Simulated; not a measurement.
# Au2Tm2Sn2, LDA: a self-consistent calculation at fixed positions

Program: an electronic-structure code (development build), plane waves with its own PAW datasets. The cell is strained, with displaced atoms. It was generated, and needn't be a real material.

## Input

Lengths are in Å, energies in eV and positions fractional. Keys for the starting density, mixing and convergence are left out.

```yaml
crystal:
  lattice:
    - [-3.190545, -0.009151, 3.186143]
    - [3.184788, -0.002074, 3.180385]
    - [0.007076, 6.379033, -0.011225]
  atoms:
    - { symbol: Au, position: [0.029764, 0.484122, 0.25894] }
    - { symbol: Au, position: [0.517597, 0.08457, 0.720511] }
    - { symbol: Tm, position: [0.99504, 0.006228, 0.495481] }
    - { symbol: Tm, position: [0.526779, 0.546979, 0.003207] }
    - { symbol: Sn, position: [0.046619, 0.951673, 0.009439] }
    - { symbol: Sn, position: [0.536937, 0.4819, 0.515494] }
kpoints:
  mp_grid: { grid: [4, 4, 3], shift: [0.0, 0.5, 0.5] }
magnetization:
  spin_polarized: false
scf:
  occupations: { method: fermi_dirac, width: 0.037 }
  lower_state_search: "off"
hamiltonian:
  pseudopotentials: { kind: paw }
  xc: lda
basis:
  ecutwfc: 420
```

## Result

- Free energy: -62855.0520 eV per cell, -10475.8420 eV per atom (its zero depends on the PAW datasets)
- Energy extrapolated to zero smearing: -62854.9649 eV per cell
- Valence electrons: 112
- k-points at the start of the run: 24
- Spin: not polarised

Electrons near each atom are the smooth valence density's integral over a sphere (radii in Å: Au 1.40, Tm 1.40, Sn 1.40). The spheres may overlap, only waves up to 11 Å⁻¹ are summed, and the values aren't ionic charges.

| Atom | Electrons |
|---|---|
| Au 1 | 18.22 |
| Au 2 | 18.39 |
| Tm 3 | 21.20 |
| Tm 4 | 21.10 |
| Sn 5 | 12.48 |
| Sn 6 | 12.82 |

Long-wave Fourier components of the smooth valence density, as its integral over the cell times exp(-iG·r), in electrons:

| h k l | d, Å | Re | Im |
|---|---|---|---|
| 0 0 1 | 6.379 | -4.03 | -0.82 |
| 1 0 0 | 4.509 | -0.04 | 1.99 |
| 0 1 0 | 4.501 | -1.62 | -2.44 |
| 1 0 -1 | 3.689 | -10.3 | 25.6 |
| 0 1 -1 | 3.679 | -22.9 | -12.4 |
| 0 1 1 | 3.676 | -11.3 | 34.5 |
| 1 0 1 | 3.675 | -19.0 | -31.0 |
| 0 0 2 | 3.189 | 25.9 | -5.49 |
| 1 -1 0 | 3.188 | 24.6 | -6.07 |
| 1 1 0 | 3.183 | 25.9 | 0.10 |
| 1 -1 -1 | 2.854 | -6.17 | -0.49 |
| 1 1 -1 | 2.852 | 6.43 | -8.91 |
| 1 -1 1 | 2.849 | 9.22 | 0.06 |
| 1 1 1 | 2.844 | -4.92 | -5.08 |

This state isn't known to be the ground state.
